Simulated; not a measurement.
# MnO6MoBa2, r2SCAN: a self-consistent calculation at fixed positions

Program: an electronic-structure code (development build), plane waves with its own PAW datasets. The cell is a slab in vacuum. It was generated, and needn't be a real material.

## Input

Lengths are in Å, energies in eV and positions fractional. Keys for the starting density, mixing and convergence are left out.

```yaml
crystal:
  lattice:
    - [5.864232, 0.0, 0.0]
    - [-2.956305, -4.772569, 0.0]
    - [0.0, 0.0, 20.43300045]
  atoms:
    - { symbol: Mn, position: [0.729026, 0.294233, 0.58400627] }
    - { symbol: O, position: [0.227187, 0.790291, 0.41866475] }
    - { symbol: O, position: [0.21877, 0.315717, 0.41916876] }
    - { symbol: O, position: [0.538663, 0.469606, 0.52646169] }
    - { symbol: O, position: [0.557347, 0.942754, 0.5256577] }
    - { symbol: O, position: [0.068406, 0.466356, 0.52672266] }
    - { symbol: O, position: [0.685194, 0.781152, 0.41979622] }
    - { symbol: Mo, position: [0.377973, 0.624143, 0.46733663] }
    - { symbol: Ba, position: [0.713429, 0.298569, 0.41599373] }
    - { symbol: Ba, position: [0.059277, 0.956416, 0.52798909] }
kpoints:
  mp_grid: { grid: [4, 4, 1], shift: [0.5, 0.0, 0.0] }
magnetization:
  spin_polarized: false
scf:
  occupations: { method: fermi_dirac, width: 0.0349 }
  lower_state_search: "off"
hamiltonian:
  pseudopotentials: { kind: paw }
  xc: r2scan
efield:
  axis: 3
  dipole_correction: true
basis:
  ecutwfc: 500
```

## Result

- Free energy: -24214.2551 eV per cell, -2421.4255 eV per atom (its zero depends on the PAW datasets)
- Energy extrapolated to zero smearing: -24214.2277 eV per cell
- Valence electrons: 85
- k-points at the start of the run: 8
- Spin: not polarised

Electrons near each atom are the smooth valence density's integral over a sphere (radii in Å: Mn 1.40, O 0.95, Mo 1.40, Ba 1.40). The spheres may overlap, only waves up to 11 Å⁻¹ are summed, and the values aren't ionic charges.

| Atom | Electrons |
|---|---|
| Mn 1 | 14.15 |
| O 2 | 5.70 |
| O 3 | 5.76 |
| O 4 | 5.69 |
| O 5 | 5.71 |
| O 6 | 5.71 |
| O 7 | 5.74 |
| Mo 8 | 14.20 |
| Ba 9 | 7.35 |
| Ba 10 | 7.37 |

Long-wave Fourier components of the smooth valence density, as its integral over the cell times exp(-iG·r), in electrons:

| h k l | d, Å | Re | Im |
|---|---|---|---|
| 0 0 1 | 20.433 | -77.6 | -4.36 |
| 0 0 2 | 10.216 | 58.1 | 6.85 |
| 0 0 3 | 6.811 | -32.5 | -6.34 |
| 0 0 4 | 5.108 | 8.23 | 2.94 |
| 1 -1 0 | 5.008 | -11.4 | 7.39 |
| 1 0 0 | 4.985 | -10.8 | 4.20 |
| 1 -1 1 | 4.864 | 14.5 | -12.7 |
| 1 -1 -1 | 4.864 | 4.58 | -2.77 |
| 1 0 1 | 4.843 | 2.64 | -1.00 |
| 1 0 -1 | 4.843 | 17.6 | -4.16 |
| 0 1 0 | 4.773 | -12.2 | -3.45 |
| 0 1 1 | 4.647 | 18.6 | 2.38 |
| 0 1 -1 | 4.647 | 4.04 | 1.44 |
| 1 -1 2 | 4.497 | -13.5 | 17.0 |

This state isn't known to be the ground state.
